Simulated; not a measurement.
# As2Mn2Yb, r2SCAN: a self-consistent calculation at fixed positions

Program: an electronic-structure code (development build), plane waves with its own PAW datasets. The cell is strained, with displaced atoms. It was generated, and needn't be a real material.

## Input

Lengths are in Å, energies in eV and positions fractional. Keys for the starting density, mixing and convergence are left out.

```yaml
crystal:
  lattice:
    - [2.189574, 3.660037, -0.002056]
    - [-2.145129, 3.634377, 0.104324]
    - [-0.175304, 0.097299, 7.071462]
  atoms:
    - { symbol: As, position: [0.339852, 0.3155, 0.258601] }
    - { symbol: As, position: [0.640839, 0.672053, 0.715015] }
    - { symbol: Mn, position: [0.335639, 0.34456, 0.611522], spin: 4.5 }
    - { symbol: Mn, position: [0.62603, 0.744944, 0.382259], spin: -4.5 }
    - { symbol: Yb, position: [0.991051, 0.017472, 0.997874], spin: 1.0 }
kpoints:
  mp_grid: { grid: [5, 5, 3], shift: [0.0, 0.0, 0.5] }
magnetization:
  spin_polarized: true
scf:
  occupations: { method: fermi_dirac }
hamiltonian:
  pseudopotentials: { kind: paw }
  xc: r2scan
basis:
  ecutwfc: 500
```

## Result

- Free energy: -31346.8323 eV per cell, -6269.3665 eV per atom (its zero depends on the PAW datasets)
- Energy extrapolated to zero smearing: -31346.7849 eV per cell
- Valence electrons: 84
- k-points at the start of the run: 38
- Spin: collinear
- Total spin moment of the cell: about 0.0 μB

Electrons near each atom are the smooth valence density's integral over a sphere (radii in Å: As 1.40, Mn 1.40, Yb 1.40). The spheres may overlap, only waves up to 11 Å⁻¹ are summed, and the values aren't ionic charges. The spin moments are the program's own, from other spheres that don't overlap.

| Atom | Electrons | Spin moment, μB |
|---|---|---|
| As 1 | 14.39 | 0.00 |
| As 2 | 14.39 | 0.00 |
| Mn 3 | 14.19 | 3.93 |
| Mn 4 | 14.34 | -3.70 |
| Yb 5 | 21.95 | -0.01 |

Long-wave Fourier components of the smooth valence density, as its integral over the cell times exp(-iG·r), in electrons:

| h k l | d, Å | Re | Im |
|---|---|---|---|
| 0 0 1 | 7.063 | -2.60 | -0.44 |
| 1 0 0 | 3.745 | -9.22 | -1.49 |
| 0 1 0 | 3.702 | 1.43 | -0.44 |
| 1 1 0 | 3.646 | -5.35 | 0.01 |
| 0 0 2 | 3.531 | -0.36 | -2.97 |
| 0 1 1 | 3.358 | 17.6 | -8.81 |
| 1 0 -1 | 3.348 | 35.3 | 0.17 |
| 1 1 1 | 3.278 | 34.4 | 3.34 |
| 1 0 1 | 3.270 | 23.0 | 1.95 |
| 0 1 -1 | 3.205 | 28.9 | -0.42 |
| 1 1 -1 | 3.203 | 20.4 | -5.17 |
| 0 1 2 | 2.631 | 8.93 | 5.74 |
| 1 0 -2 | 2.606 | 34.5 | 0.88 |
| 1 1 2 | 2.573 | 32.6 | -1.09 |

This state isn't known to be the ground state.
